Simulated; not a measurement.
# Cu2V2O6, r2SCAN +U: a self-consistent calculation at fixed positions

Program: an electronic-structure code (development build), plane waves with its own PAW datasets. The cell is a known structure type with other elements put in, at an estimated volume. It was generated, and needn't be a real material.

## Input

Lengths are in Å, energies in eV and positions fractional. Keys for the starting density, mixing and convergence are left out.

```yaml
crystal:
  lattice:
    - [2.37230116, -1.65309438, -4.23321821]
    - [0.0, 2.89144995, -4.23321821]
    - [3.16677812, 1.65309438, 4.23321821]
  atoms:
    - { symbol: Cu, position: [0.353, 0.353, 0.059] }
    - { symbol: Cu, position: [0.647, 0.647, 0.941] }
    - { symbol: V, position: [0.142, 0.142, 0.426] }
    - { symbol: V, position: [0.858, 0.858, 0.574] }
    - { symbol: O, position: [0.555, 0.945, 0.75] }
    - { symbol: O, position: [0.25, 0.555, 0.75] }
    - { symbol: O, position: [0.945, 0.25, 0.75] }
    - { symbol: O, position: [0.445, 0.055, 0.25] }
    - { symbol: O, position: [0.75, 0.445, 0.25] }
    - { symbol: O, position: [0.055, 0.75, 0.25] }
kpoints:
  mp_grid: { grid: [4, 4, 4], shift: [0.0, 0.0, 0.0] }
magnetization:
  spin_polarized: false
scf:
  occupations: { method: fermi_dirac }
  lower_state_search: "off"
hamiltonian:
  pseudopotentials: { kind: paw }
  xc: r2scan
  hubbard:
    projectors: all-electron-ortho-atomic
    sites:
      - { species: Cu, l: d, u_eff: 2.21 }
      - { species: V, l: d, u_eff: 2.18 }
basis:
  ecutwfc: 500
```

## Result

- Free energy: -22503.3376 eV per cell, -2250.3338 eV per atom (its zero depends on the PAW datasets)
- Energy extrapolated to zero smearing: -22503.2900 eV per cell
- Valence electrons: 100
- k-points at the start of the run: 14
- Spin: not polarised

Electrons near each atom are the smooth valence density's integral over a sphere (radii in Å: Cu 1.40, V 1.40, O 0.95). The spheres may overlap, only waves up to 11 Å⁻¹ are summed, and the values aren't ionic charges.

| Atom | Electrons |
|---|---|
| Cu 1 | 18.89 |
| Cu 2 | 18.89 |
| V 3 | 12.38 |
| V 4 | 12.38 |
| O 5 | 5.66 |
| O 6 | 5.66 |
| O 7 | 5.66 |
| O 8 | 5.66 |
| O 9 | 5.66 |
| O 10 | 5.66 |

Eigenvalues of the Hubbard occupation matrices (for one spin):

- Cu 1 3d: 0.88 0.88 0.99 0.99 0.99
- Cu 2 3d: 0.88 0.88 0.99 0.99 0.99
- V 3 3d: 0.27 0.32 0.32 0.33 0.33
- V 4 3d: 0.27 0.32 0.32 0.33 0.33

Long-wave Fourier components of the smooth valence density, as its integral over the cell times exp(-iG·r), in electrons:

| h k l | d, Å | Re | Im |
|---|---|---|---|
| 0 0 1 | 4.682 | 12.8 | 0.00 |
| 0 1 0 | 4.233 | -7.34 | 0.00 |
| 1 0 0 | 4.233 | -7.34 | 0.00 |
| 1 1 -1 | 4.233 | -7.34 | 0.00 |
| 1 1 0 | 3.753 | -15.7 | 0.00 |
| 0 1 -1 | 3.753 | -15.7 | 0.00 |
| 1 0 -1 | 3.753 | -15.7 | 0.00 |
| 0 1 1 | 2.754 | -34.9 | 0.00 |
| 1 0 1 | 2.754 | -34.9 | 0.00 |
| 1 1 -2 | 2.754 | -34.9 | 0.00 |
| 1 2 -1 | 2.563 | 29.7 | 0.00 |
| 1 -1 0 | 2.563 | 29.7 | 0.00 |
| 2 1 -1 | 2.563 | 29.7 | 0.00 |
| 1 1 1 | 2.374 | -0.98 | 0.00 |

This state isn't known to be the ground state.
